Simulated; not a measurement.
# Cr2Te2, a composed functional: a self-consistent calculation at fixed positions

Program: an electronic-structure code (development build), plane waves with its own PAW datasets. The cell is strained, with displaced atoms. It was generated, and needn't be a real material.

## Input

Lengths are in Å, energies in eV and positions fractional. Keys for the starting density, mixing and convergence are left out.

```yaml
crystal:
  lattice:
    - [4.217919, 0.064809, 0.099839]
    - [-2.052833, 3.313107, -0.00599]
    - [0.155766, 0.079141, 6.38805]
  atoms:
    - { symbol: Cr, position: [0.988648, 0.025485, 0.998639] }
    - { symbol: Cr, position: [0.950107, 0.928011, 0.500277] }
    - { symbol: Te, position: [0.338924, 0.555489, 0.239169] }
    - { symbol: Te, position: [0.739951, 0.296683, 0.693145] }
kpoints:
  mp_grid: { grid: [5, 5, 3], shift: [0.0, 0.5, 0.0] }
magnetization:
  spin_polarized: false
scf:
  occupations: { method: fermi_dirac, width: 0.1056 }
  lower_state_search: "off"
hamiltonian:
  pseudopotentials: { kind: paw }
  xc: { exchange: b88, correlation: lyp }
basis:
  ecutwfc: 420
```

## Result

- Free energy: -20760.3262 eV per cell, -5190.0815 eV per atom (its zero depends on the PAW datasets)
- Energy extrapolated to zero smearing: -20760.1440 eV per cell
- Valence electrons: 60
- k-points at the start of the run: 38
- Spin: not polarised

Electrons near each atom are the smooth valence density's integral over a sphere (radii in Å: Cr 1.40, Te 1.40). The spheres may overlap, only waves up to 11 Å⁻¹ are summed, and the values aren't ionic charges.

| Atom | Electrons |
|---|---|
| Cr 1 | 13.18 |
| Cr 2 | 13.53 |
| Te 3 | 14.28 |
| Te 4 | 14.36 |

Long-wave Fourier components of the smooth valence density, as its integral over the cell times exp(-iG·r), in electrons:

| h k l | d, Å | Re | Im |
|---|---|---|---|
| 0 0 1 | 6.381 | -3.95 | -0.71 |
| 1 0 0 | 3.616 | 14.0 | 5.67 |
| 1 -1 0 | 3.515 | 12.5 | 7.75 |
| 0 1 0 | 3.344 | 6.35 | -3.59 |
| 1 0 1 | 3.221 | -17.5 | -1.66 |
| 0 0 2 | 3.191 | 2.27 | -7.83 |
| 1 -1 1 | 3.114 | 15.7 | -5.06 |
| 1 0 -1 | 3.075 | 17.4 | -10.9 |
| 1 -1 -1 | 3.045 | -9.30 | 15.6 |
| 0 1 1 | 2.992 | 12.7 | 4.03 |
| 0 1 -1 | 2.932 | -10.2 | -8.53 |
| 1 0 2 | 2.459 | 24.4 | 4.71 |
| 1 -1 2 | 2.395 | 18.5 | -0.07 |
| 0 1 2 | 2.337 | 18.7 | 7.30 |

This state isn't known to be the ground state.
